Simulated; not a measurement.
# Th2Mg4, LDA: a self-consistent calculation at fixed positions

Program: an electronic-structure code (development build), plane waves with its own PAW datasets. The cell is disordered. It was generated, and needn't be a real material.

## Input

Lengths are in Å, energies in eV and positions fractional. Keys for the starting density, mixing and convergence are left out.

```yaml
crystal:
  lattice:
    - [4.975379, -0.238556, 0.977371]
    - [0.292737, 5.763771, 0.982055]
    - [-1.382369, 0.158147, 5.33383]
  atoms:
    - { symbol: Th, position: [0.275229, 0.594598, 0.130644] }
    - { symbol: Th, position: [0.470757, 0.194455, 0.777725] }
    - { symbol: Mg, position: [0.498408, 0.723959, 0.617394] }
    - { symbol: Mg, position: [0.773084, 0.875282, 0.217462] }
    - { symbol: Mg, position: [0.984294, 0.911658, 0.672564] }
    - { symbol: Mg, position: [0.946529, 0.469115, 0.585051] }
kpoints:
  mp_grid: { grid: [4, 3, 4], shift: [0.5, 0.0, 0.5] }
magnetization:
  spin_polarized: false
scf:
  occupations: { method: fermi_dirac }
  lower_state_search: "off"
hamiltonian:
  pseudopotentials: { kind: paw }
  xc: lda
basis:
  ecutwfc: 420
```

## Result

- Free energy: -33346.9561 eV per cell, -5557.8260 eV per atom (its zero depends on the PAW datasets)
- Energy extrapolated to zero smearing: -33346.8611 eV per cell
- Valence electrons: 64
- k-points at the start of the run: 24
- Spin: not polarised

Electrons near each atom are the smooth valence density's integral over a sphere (radii in Å: Th 1.40, Mg 1.40). The spheres may overlap, only waves up to 11 Å⁻¹ are summed, and the values aren't ionic charges.

| Atom | Electrons |
|---|---|
| Th 1 | 8.58 |
| Th 2 | 8.61 |
| Mg 3 | 9.29 |
| Mg 4 | 9.12 |
| Mg 5 | 9.18 |
| Mg 6 | 9.17 |

Long-wave Fourier components of the smooth valence density, as its integral over the cell times exp(-iG·r), in electrons:

| h k l | d, Å | Re | Im |
|---|---|---|---|
| 0 1 0 | 5.754 | -0.48 | 14.8 |
| 0 0 1 | 5.412 | -9.33 | 11.6 |
| 1 0 0 | 5.061 | 0.43 | 2.99 |
| 0 1 1 | 4.354 | 8.64 | -2.28 |
| 1 1 0 | 3.892 | -2.85 | 8.54 |
| 1 0 -1 | 3.829 | -8.21 | -4.38 |
| 1 -1 0 | 3.715 | 3.50 | 7.43 |
| 0 1 -1 | 3.629 | -1.51 | -4.62 |
| 1 0 1 | 3.577 | -2.53 | -4.82 |
| 1 -1 -1 | 3.333 | -8.05 | 2.15 |
| 1 1 1 | 3.269 | 9.77 | 13.2 |
| 1 1 -1 | 3.060 | -4.71 | 6.87 |
| 0 2 0 | 2.877 | 1.68 | 8.26 |
| 1 -1 1 | 2.849 | 10.3 | -2.63 |

This state isn't known to be the ground state.
